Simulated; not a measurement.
# Zr2Al4C5, r2SCAN: a self-consistent calculation at fixed positions

Program: an electronic-structure code (development build), plane waves with its own PAW datasets. The cell is disordered. It was generated, and needn't be a real material.

## Input

Lengths are in Å, energies in eV and positions fractional. Keys for the starting density, mixing and convergence are left out.

```yaml
crystal:
  lattice:
    - [4.900409, 0.185566, -0.380128]
    - [-0.175164, 5.130558, 0.389742]
    - [-0.099854, -0.579891, 5.506706]
  atoms:
    - { symbol: Zr, position: [0.324993, 0.901203, 0.073088] }
    - { symbol: Al, position: [0.954046, 0.931466, 0.404301] }
    - { symbol: Al, position: [0.059928, 0.605907, 0.708962] }
    - { symbol: C, position: [0.540923, 0.150001, 0.581797] }
    - { symbol: C, position: [0.081931, 0.425926, 0.363839] }
    - { symbol: Al, position: [0.817792, 0.669408, 0.049328] }
    - { symbol: Zr, position: [0.538218, 0.645933, 0.547422] }
    - { symbol: C, position: [0.060192, 0.117506, 0.74216] }
    - { symbol: C, position: [0.736296, 0.119236, 0.879006] }
    - { symbol: Al, position: [0.691779, 0.278933, 0.228285] }
    - { symbol: C, position: [0.051854, 0.301756, 0.048723] }
kpoints:
  mp_grid: { grid: [4, 4, 3], shift: [0.5, 0.5, 0.0] }
magnetization:
  spin_polarized: false
scf:
  occupations: { method: fermi_dirac, width: 0.0291 }
  lower_state_search: "off"
hamiltonian:
  pseudopotentials: { kind: paw }
  xc: r2scan
basis:
  ecutwfc: 500
```

## Result

- Free energy: -11793.8866 eV per cell, -1072.1715 eV per atom (its zero depends on the PAW datasets)
- Energy extrapolated to zero smearing: -11793.8815 eV per cell
- Valence electrons: 56
- k-points at the start of the run: 24
- Spin: not polarised

Electrons near each atom are the smooth valence density's integral over a sphere (radii in Å: Zr 1.40, Al 1.40, C 1.06). The spheres may overlap, only waves up to 11 Å⁻¹ are summed, and the values aren't ionic charges.

| Atom | Electrons |
|---|---|
| Zr 1 | 10.21 |
| Al 2 | 2.64 |
| Al 3 | 2.69 |
| C 4 | 3.44 |
| C 5 | 3.56 |
| Al 6 | 2.70 |
| Zr 7 | 10.19 |
| C 8 | 3.56 |
| C 9 | 3.60 |
| Al 10 | 2.82 |
| C 11 | 3.66 |

Long-wave Fourier components of the smooth valence density, as the integral over the cell of the density times exp(-iG·r), in electrons:

| h k l | d, Å | Re | Im |
|---|---|---|---|
| 0 0 1 | 5.509 | -0.24 | 0.78 |
| 0 1 0 | 5.146 | 3.69 | 2.60 |
| 1 0 0 | 4.894 | -4.01 | -2.76 |
| 1 0 -1 | 3.853 | 10.3 | -3.72 |
| 0 1 -1 | 3.816 | 7.87 | -3.89 |
| 0 1 1 | 3.708 | 10.9 | -1.00 |
| 1 -1 0 | 3.555 | -3.87 | 5.35 |
| 1 1 0 | 3.538 | 1.59 | -11.6 |
| 1 0 1 | 3.491 | 1.84 | -6.52 |
| 1 1 -1 | 3.109 | 1.64 | -6.10 |
| 1 -1 -1 | 3.061 | -6.69 | -7.51 |
| 1 -1 1 | 2.919 | -9.27 | 1.23 |
| 1 1 1 | 2.860 | -1.80 | 0.67 |
| 0 0 2 | 2.754 | 8.07 | -6.39 |

This state isn't known to be the ground state.
